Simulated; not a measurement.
# Rb2Br6V2, PBE: a self-consistent calculation at fixed positions

Program: an electronic-structure code (development build), plane waves with its own PAW datasets. The cell is a known structure type with other elements put in, then strained and with its atoms displaced. It was generated, and needn't be a real material.

## Input

Lengths are in Å, energies in eV and positions fractional. Keys for the starting density, mixing and convergence are left out.

```yaml
crystal:
  lattice:
    - [7.507439, 0.172454, 0.111786]
    - [-3.60437, 6.239003, -0.026901]
    - [0.094886, 0.028415, 6.107905]
  atoms:
    - { symbol: Rb, position: [0.316317, 0.694606, 0.745333] }
    - { symbol: Rb, position: [0.678921, 0.373385, 0.276708] }
    - { symbol: Br, position: [0.153148, 0.361149, 0.279487] }
    - { symbol: Br, position: [0.838228, 0.145704, 0.709403] }
    - { symbol: Br, position: [0.658029, 0.806878, 0.26449] }
    - { symbol: Br, position: [0.842522, 0.695836, 0.763564] }
    - { symbol: Br, position: [0.157851, 0.811177, 0.29238] }
    - { symbol: Br, position: [0.320328, 0.155531, 0.76703] }
    - { symbol: V, position: [0.998629, 0.012955, 0.006247] }
    - { symbol: V, position: [0.005029, 0.995961, 0.546367] }
kpoints:
  mp_grid: { grid: [3, 3, 3], shift: [0.0, 0.5, 0.0] }
magnetization:
  spin_polarized: false
scf:
  occupations: { method: fermi_dirac }
  lower_state_search: "off"
hamiltonian:
  pseudopotentials: { kind: paw }
  xc: pbe
basis:
  ecutwfc: 420
```

## Result

- Free energy: -29067.4979 eV per cell, -2906.7498 eV per atom (its zero depends on the PAW datasets)
- Energy extrapolated to zero smearing: -29067.2631 eV per cell
- Valence electrons: 86
- k-points at the start of the run: 14
- Spin: not polarised

Electrons near each atom are the smooth valence density's integral over a sphere (radii in Å: Rb 1.40, Br 1.40, V 1.40). The spheres may overlap, only waves up to 11 Å⁻¹ are summed, and the values aren't ionic charges.

| Atom | Electrons |
|---|---|
| Rb 1 | 7.45 |
| Rb 2 | 7.45 |
| Br 3 | 6.09 |
| Br 4 | 6.29 |
| Br 5 | 6.10 |
| Br 6 | 6.27 |
| Br 7 | 6.12 |
| Br 8 | 6.18 |
| V 9 | 11.96 |
| V 10 | 12.43 |

Long-wave Fourier components of the smooth valence density, as its integral over the cell times exp(-iG·r), in electrons:

| h k l | d, Å | Re | Im |
|---|---|---|---|
| 1 0 0 | 6.585 | 24.2 | -0.63 |
| 1 -1 0 | 6.322 | 21.3 | -0.04 |
| 0 1 0 | 6.320 | 20.8 | 3.47 |
| 0 0 1 | 6.106 | -4.36 | 2.93 |
| 1 0 1 | 4.547 | 3.09 | 3.10 |
| 1 -1 1 | 4.439 | 0.55 | 2.80 |
| 1 0 -1 | 4.410 | -4.34 | -3.21 |
| 0 1 1 | 4.409 | -1.31 | 7.65 |
| 0 1 -1 | 4.373 | 2.36 | -8.65 |
| 1 -1 -1 | 4.346 | 3.49 | -2.16 |
| 2 -1 0 | 3.749 | 20.9 | 4.95 |
| 1 1 0 | 3.748 | 21.4 | -1.83 |
| 1 -2 0 | 3.603 | 20.6 | 3.09 |
| 2 0 0 | 3.292 | 2.92 | -1.17 |

This state isn't known to be the ground state.
